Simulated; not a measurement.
# Bi4Pt2, a composed functional: a self-consistent calculation at fixed positions

Program: an electronic-structure code (development build), plane waves with its own PAW datasets. The cell is a crystal's, with a point defect. It was generated, and needn't be a real material.

## Input

Lengths are in Å, energies in eV and positions fractional. Keys for the starting density, mixing and convergence are left out.

```yaml
crystal:
  lattice:
    - [0.119265, -0.040578, 5.411944]
    - [3.683308, -3.624548, 2.803945]
    - [3.454995, 3.515499, -2.657742]
  atoms:
    - { symbol: Bi, position: [0.333595, 0.958888, 0.049135] }
    - { symbol: Pt, position: [0.739961, 0.999065, 0.973943] }
    - { symbol: Pt, position: [0.74514, 0.49873, 0.846879] }
    - { symbol: Bi, position: [0.095255, 0.267948, 0.554061] }
    - { symbol: Bi, position: [0.312767, 0.511144, 0.175082] }
    - { symbol: Bi, position: [0.822852, 0.860667, 0.535362] }
kpoints:
  mp_grid: { grid: [3, 2, 2], shift: [0, 0, 0] }
magnetization:
  spin_polarized: false
scf:
  occupations: { method: gaussian, width: 0.0155 }
hamiltonian:
  pseudopotentials: { kind: paw }
  xc: { exchange: pbe, correlation: pbe, exx: { coeff: 0.11 } }
basis:
  ecutwfc: 420
```

## Result

The hybrid ran on the mesh above. Its free energy and density were then corrected to a 4×4×4 mesh, by adding the change that a PBE run showed between the two meshes.

- Free energy: -74629.8397 eV per cell, -12438.3066 eV per atom (its zero depends on the PAW datasets)
- Valence electrons: 96
- k-points at the start of the run: 8
- Spin: not polarised

Electrons near each atom are the smooth valence density's integral over a sphere (radii in Å: Bi 1.40, Pt 1.40). The spheres may overlap, only waves up to 11 Å⁻¹ are summed, and the values aren't ionic charges.

| Atom | Electrons |
|---|---|
| Bi 1 | 13.16 |
| Pt 2 | 17.18 |
| Pt 3 | 16.94 |
| Bi 4 | 12.88 |
| Bi 5 | 12.86 |
| Bi 6 | 13.02 |

Long-wave Fourier components of the smooth valence density, as its integral over the cell times exp(-iG·r), in electrons:

| h k l | d, Å | Re | Im |
|---|---|---|---|
| 0 1 0 | 5.108 | 5.77 | 1.13 |
| 0 0 1 | 4.956 | 17.2 | 7.24 |
| 1 1 0 | 4.399 | -9.87 | 0.86 |
| 1 1 -1 | 4.330 | -5.51 | 4.77 |
| 1 0 0 | 4.274 | 2.76 | 12.5 |
| 1 0 -1 | 4.224 | 4.48 | -3.69 |
| 0 1 1 | 3.566 | 7.60 | 2.53 |
| 0 1 -1 | 3.548 | 1.87 | 6.03 |
| 1 2 0 | 2.826 | -17.1 | 14.2 |
| 1 2 -1 | 2.803 | 28.7 | -0.58 |
| 1 1 1 | 2.758 | 16.9 | -5.14 |
| 1 -1 0 | 2.727 | 7.02 | 9.53 |
| 1 0 1 | 2.723 | -31.3 | 9.98 |
| 1 -1 -1 | 2.717 | -22.4 | -7.27 |

This state isn't known to be the ground state.
